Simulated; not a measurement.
# Te2Ca2S2O2, r2SCAN: a self-consistent calculation at fixed positions

Program: an electronic-structure code (development build), plane waves with its own PAW datasets. The cell is a known structure type with other elements put in, at an estimated volume. It was generated, and needn't be a real material.

## Input

Lengths are in Å, energies in eV and positions fractional. Keys for the starting density, mixing and convergence are left out.

```yaml
crystal:
  lattice:
    - [2.056666, 3.562249, 0.0]
    - [-2.056666, 3.562249, 0.0]
    - [0.0, 0.0, 12.442284]
  atoms:
    - { symbol: Te, position: [0.0, 0.0, 0.44016] }
    - { symbol: Te, position: [0.0, 0.0, 0.94016] }
    - { symbol: Ca, position: [0.33333, 0.33334, 0.70707] }
    - { symbol: Ca, position: [0.66667, 0.66666, 0.20707] }
    - { symbol: S, position: [0.66667, 0.66666, 0.52821] }
    - { symbol: S, position: [0.33333, 0.33334, 0.02821] }
    - { symbol: O, position: [0.0, 0.0, 0.2756] }
    - { symbol: O, position: [0.0, 0.0, 0.7756] }
kpoints:
  mp_grid: { grid: [5, 5, 2], shift: [0.0, 0.0, 0.5] }
magnetization:
  spin_polarized: false
scf:
  occupations: { method: fermi_dirac }
  lower_state_search: "off"
hamiltonian:
  pseudopotentials: { kind: paw }
  xc: r2scan
basis:
  ecutwfc: 500
```

## Result

- Free energy: -20583.1197 eV per cell, -2572.8900 eV per atom (its zero depends on the PAW datasets)
- Energy extrapolated to zero smearing: -20583.0349 eV per cell
- Valence electrons: 76
- k-points at the start of the run: 5
- Spin: not polarised

Electrons near each atom are the smooth valence density's integral over a sphere (radii in Å: Te 1.40, Ca 1.40, S 1.32, O 0.95). The spheres may overlap, only waves up to 11 Å⁻¹ are summed, and the values aren't ionic charges.

| Atom | Electrons |
|---|---|
| Te 1 | 14.12 |
| Te 2 | 14.12 |
| Ca 3 | 8.30 |
| Ca 4 | 8.30 |
| S 5 | 5.34 |
| S 6 | 5.34 |
| O 7 | 5.64 |
| O 8 | 5.64 |

Long-wave Fourier components of the smooth valence density, as its integral over the cell times exp(-iG·r), in electrons:

| h k l | d, Å | Re | Im |
|---|---|---|---|
| 0 0 2 | 6.221 | 4.53 | 10.3 |
| 0 1 0 | 3.562 | 21.5 | 0.00 |
| 1 0 0 | 3.562 | 21.5 | 0.00 |
| 1 1 0 | 3.562 | 21.5 | 0.00 |
| 0 1 1 | 3.425 | 9.24 | -2.55 |
| 0 1 -1 | 3.425 | -9.24 | -2.55 |
| 1 0 1 | 3.425 | 9.24 | -2.55 |
| 1 0 -1 | 3.425 | -9.24 | -2.55 |
| 1 1 1 | 3.425 | -9.24 | 2.55 |
| 1 1 -1 | 3.425 | 9.24 | 2.55 |
| 0 0 4 | 3.111 | 18.5 | 20.4 |
| 0 1 2 | 3.091 | 7.41 | 19.8 |
| 0 1 -2 | 3.091 | 7.41 | -19.8 |
| 1 0 2 | 3.091 | 7.41 | 19.8 |

This state isn't known to be the ground state.
